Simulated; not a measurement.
# BaAlGeHNa2S2Rb2, a composed functional: a self-consistent calculation at fixed positions

Program: an electronic-structure code (development build), plane waves with its own PAW datasets. The cell is a stack of two films. It was generated, and needn't be a real material.

## Input

Lengths are in Å, energies in eV and positions fractional. Keys for the starting density, mixing and convergence are left out.

```yaml
crystal:
  lattice:
    - [7.036661, 0.002536, 0.02598]
    - [0.683797, 4.249865, -0.010954]
    - [0.029427, -0.025093, 7.822156]
  atoms:
    - { symbol: Ba, position: [0.506343, 0.855285, 0.177557] }
    - { symbol: Al, position: [0.076797, 0.592984, 0.220334] }
    - { symbol: Ge, position: [0.922068, 0.217002, 0.154343] }
    - { symbol: H, position: [0.284166, 0.494832, 0.104177] }
    - { symbol: Na, position: [0.343949, 0.048179, 0.504302] }
    - { symbol: Na, position: [0.345658, 0.530705, 0.807149] }
    - { symbol: S, position: [0.502744, 0.009419, 0.821307] }
    - { symbol: S, position: [0.164256, 0.48257, 0.497297] }
    - { symbol: Rb, position: [0.975187, 0.011325, 0.807334] }
    - { symbol: Rb, position: [0.668615, 0.497523, 0.519418] }
kpoints:
  mp_grid: { grid: [3, 4, 3], shift: [0.0, 0.5, 0.0] }
magnetization:
  spin_polarized: false
scf:
  occupations: { method: fermi_dirac }
  lower_state_search: "off"
hamiltonian:
  pseudopotentials: { kind: paw }
  xc: { exchange: { rpw86: 0.11, rpbe: 0.89 }, correlation: pbe }
basis:
  ecutwfc: 420
```

## Result

- Free energy: -22174.1613 eV per cell, -2217.4161 eV per atom (its zero depends on the PAW datasets)
- Energy extrapolated to zero smearing: -22174.1406 eV per cell
- Valence electrons: 76
- k-points at the start of the run: 18
- Spin: not polarised

Electrons near each atom are the smooth valence density's integral over a sphere (radii in Å: Ba 1.40, Al 1.40, Ge 1.40, H 0.66, Na 1.40, S 1.32, Rb 1.40). The spheres may overlap, only waves up to 11 Å⁻¹ are summed, and the values aren't ionic charges.

| Atom | Electrons |
|---|---|
| Ba 1 | 7.44 |
| Al 2 | 2.46 |
| Ge 3 | 13.13 |
| H 4 | 0.70 |
| Na 5 | 8.80 |
| Na 6 | 8.60 |
| S 7 | 5.44 |
| S 8 | 5.51 |
| Rb 9 | 7.53 |
| Rb 10 | 7.52 |

Long-wave Fourier components of the smooth valence density, as its integral over the cell times exp(-iG·r), in electrons:

| h k l | d, Å | Re | Im |
|---|---|---|---|
| 0 0 1 | 7.822 | -1.04 | -0.14 |
| 1 0 0 | 6.947 | -2.70 | -5.96 |
| 1 0 1 | 5.216 | 15.3 | -1.85 |
| 1 0 -1 | 5.173 | -1.11 | 13.1 |
| 0 1 0 | 4.250 | 3.75 | -8.36 |
| 1 1 0 | 3.913 | 5.17 | -10.9 |
| 0 0 2 | 3.911 | -3.55 | -5.88 |
| 0 1 -1 | 3.744 | 10.5 | 0.34 |
| 0 1 1 | 3.724 | -0.98 | -3.34 |
| 1 1 -1 | 3.501 | 22.8 | -1.01 |
| 1 1 1 | 3.498 | -3.36 | 6.20 |
| 2 0 0 | 3.473 | 8.54 | 15.4 |
| 1 0 2 | 3.420 | 3.44 | -9.22 |
| 1 0 -2 | 3.396 | -11.9 | 3.95 |

This state isn't known to be the ground state.
